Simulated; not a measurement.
# Tl2Se4Rh2, PBE: a self-consistent calculation at fixed positions

Program: an electronic-structure code (development build), plane waves with its own PAW datasets. The cell is a known structure type with other elements put in, at an estimated volume. It was generated, and needn't be a real material.

## Input

Lengths are in Å, energies in eV and positions fractional. Keys for the starting density, mixing and convergence are left out.

```yaml
crystal:
  lattice:
    - [0.0, 0.0, 6.291572]
    - [4.044014, -4.044014, 3.145786]
    - [4.044014, 4.044014, -3.145786]
  atoms:
    - { symbol: Tl, position: [0.25, 0.0, 0.0] }
    - { symbol: Tl, position: [0.75, 0.0, 0.0] }
    - { symbol: Se, position: [0.6667, 0.5, 0.8334] }
    - { symbol: Se, position: [0.1667, 0.1666, 0.5] }
    - { symbol: Se, position: [0.3333, 0.5, 0.1666] }
    - { symbol: Se, position: [0.8333, 0.8334, 0.5] }
    - { symbol: Rh, position: [0.75, 0.5, 0.5] }
    - { symbol: Rh, position: [0.25, 0.5, 0.5] }
kpoints:
  mp_grid: { grid: [4, 3, 3], shift: [0.5, 0.5, 0.5] }
magnetization:
  spin_polarized: false
scf:
  occupations: { method: fermi_dirac }
  lower_state_search: "off"
hamiltonian:
  pseudopotentials: { kind: paw }
  xc: pbe
basis:
  ecutwfc: 420
```

## Result

- Free energy: -57571.8250 eV per cell, -7196.4781 eV per atom (its zero depends on the PAW datasets)
- Energy extrapolated to zero smearing: -57571.7214 eV per cell
- Valence electrons: 124
- k-points at the start of the run: 12
- Spin: not polarised

Electrons near each atom are the smooth valence density's integral over a sphere (radii in Å: Tl 1.40, Se 1.40, Rh 1.40). The spheres may overlap, only waves up to 11 Å⁻¹ are summed, and the values aren't ionic charges.

| Atom | Electrons |
|---|---|
| Tl 1 | 11.14 |
| Tl 2 | 11.14 |
| Se 3 | 14.96 |
| Se 4 | 14.96 |
| Se 5 | 14.96 |
| Se 6 | 14.96 |
| Rh 7 | 16.20 |
| Rh 8 | 16.20 |

Long-wave Fourier components of the smooth valence density, as its integral over the cell times exp(-iG·r), in electrons:

| h k l | d, Å | Re | Im |
|---|---|---|---|
| 0 0 1 | 5.719 | -22.4 | 0.00 |
| 0 1 0 | 5.719 | -22.4 | 0.00 |
| 0 1 1 | 4.044 | 18.3 | 0.00 |
| 0 1 -1 | 4.044 | 18.3 | 0.00 |
| 2 1 -1 | 3.146 | 7.99 | 0.00 |
| 1 0 1 | 3.136 | -33.4 | 0.00 |
| 1 0 -2 | 3.136 | 33.4 | 0.00 |
| 1 1 1 | 3.136 | 33.4 | 0.00 |
| 1 1 -2 | 3.136 | -33.5 | 0.00 |
| 1 2 0 | 3.136 | -33.4 | 0.00 |
| 1 2 -1 | 3.136 | 33.5 | 0.00 |
| 1 -1 0 | 3.136 | 33.4 | 0.00 |
| 1 -1 -1 | 3.136 | -33.4 | 0.00 |
| 0 0 2 | 2.860 | 43.8 | 0.00 |

This state isn't known to be the ground state.
